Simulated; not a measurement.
# Pt7Pb2O8, a composed functional: a self-consistent calculation at fixed positions

Program: an electronic-structure code (development build), plane waves with its own PAW datasets. The system is an isolated atom, molecule or cluster in a periodic box.

## Input

Lengths are in Å, energies in eV and positions fractional. Keys for the starting density, mixing and convergence are left out.

```yaml
crystal:
  lattice:
    - [15.484348, 0.0, 0.0]
    - [0.0, 14.843103, 0.0]
    - [0.0, 0.0, 16.288537]
  atoms:
    - { symbol: Pt, position: [0.531864669, 0.644516843, 0.653410693] }
    - { symbol: Pb, position: [0.466773009, 0.394629556, 0.661734113] }
    - { symbol: Pt, position: [0.654466134, 0.650005533, 0.538306265] }
    - { symbol: Pt, position: [0.500432216, 0.499506454, 0.502248109] }
    - { symbol: Pt, position: [0.664499666, 0.475216994, 0.620001765] }
    - { symbol: O, position: [0.628519002, 0.522989558, 0.517099267] }
    - { symbol: O, position: [0.569926833, 0.525227979, 0.681063803] }
    - { symbol: O, position: [0.464503566, 0.607681905, 0.559612124] }
    - { symbol: O, position: [0.605028643, 0.352484974, 0.622512975] }
    - { symbol: Pb, position: [0.536808424, 0.602981459, 0.342295894] }
    - { symbol: Pt, position: [0.335500334, 0.525875108, 0.383545849] }
    - { symbol: O, position: [0.37204172, 0.474625776, 0.488951093] }
    - { symbol: O, position: [0.428450674, 0.476448765, 0.318936197] }
    - { symbol: O, position: [0.538316194, 0.393351199, 0.44563644] }
    - { symbol: O, position: [0.395478302, 0.648957446, 0.379404864] }
    - { symbol: Pt, position: [0.467799736, 0.357533442, 0.350765455] }
    - { symbol: Pt, position: [0.346621668, 0.349994467, 0.468115523] }
kpoints:
  mp_grid: { grid: [1, 1, 1], shift: [0.0, 0.0, 0.0] }
magnetization:
  spin_polarized: true
scf:
  occupations: { method: fermi_dirac, width: 0.0248 }
hamiltonian:
  pseudopotentials: { kind: paw }
  xc: { exchange: r2scan, correlation: pbe }
total_charge: -1
basis:
  ecutwfc: 500
```

## Result

- Free energy: -116099.1900 eV per cell, -6829.3641 eV per atom (its zero depends on the PAW datasets)
- Energy extrapolated to zero smearing: -116099.1856 eV per cell
- Valence electrons: 203
- k-points at the start of the run: 1
- Spin: collinear

Electrons near each atom are the smooth valence density's integral over a sphere (radii in Å: Pt 1.40, Pb 1.40, O 0.95). The spheres may overlap, only waves up to 11 Å⁻¹ are summed, and the values aren't ionic charges. The spin moments are the program's own, from other spheres that don't overlap.

| Atom | Electrons | Spin moment, μB |
|---|---|---|
| Pt 1 | 17.10 | 0.21 |
| Pb 2 | 11.79 | 0.00 |
| Pt 3 | 16.92 | 0.15 |
| Pt 4 | 17.45 | 0.02 |
| Pt 5 | 17.21 | 0.56 |
| O 6 | 5.76 | 0.14 |
| O 7 | 5.72 | 0.16 |
| O 8 | 5.67 | 0.02 |
| O 9 | 5.53 | 0.12 |
| Pb 10 | 11.77 | 0.00 |
| Pt 11 | 17.11 | 0.58 |
| O 12 | 5.75 | 0.14 |
| O 13 | 5.70 | 0.18 |
| O 14 | 5.66 | 0.02 |
| O 15 | 5.51 | 0.14 |
| Pt 16 | 17.04 | 0.23 |
| Pt 17 | 16.97 | 0.13 |

Long-wave Fourier components of the smooth valence density, as its integral over the cell times exp(-iG·r), in electrons:

| h k l | d, Å | Re | Im |
|---|---|---|---|
| 0 0 1 | 16.288 | -151 | 2.14 |
| 1 0 0 | 15.484 | -157 | 0.44 |
| 0 1 0 | 14.843 | -157 | 0.08 |
| 1 0 1 | 11.223 | 76.6 | -1.58 |
| 1 0 -1 | 11.223 | 150 | 1.68 |
| 0 1 1 | 10.971 | 107 | -1.21 |
| 0 1 -1 | 10.971 | 125 | 1.59 |
| 1 1 0 | 10.715 | 99.1 | -0.32 |
| 1 -1 0 | 10.715 | 142 | -0.42 |
| 1 1 1 | 8.952 | -29.4 | 0.32 |
| 1 1 -1 | 8.952 | -108 | -0.85 |
| 1 -1 1 | 8.952 | -85.5 | 1.73 |
| 1 -1 -1 | 8.952 | -128 | -1.25 |
| 0 0 2 | 8.144 | 41.6 | -1.93 |

This state isn't known to be the ground state.
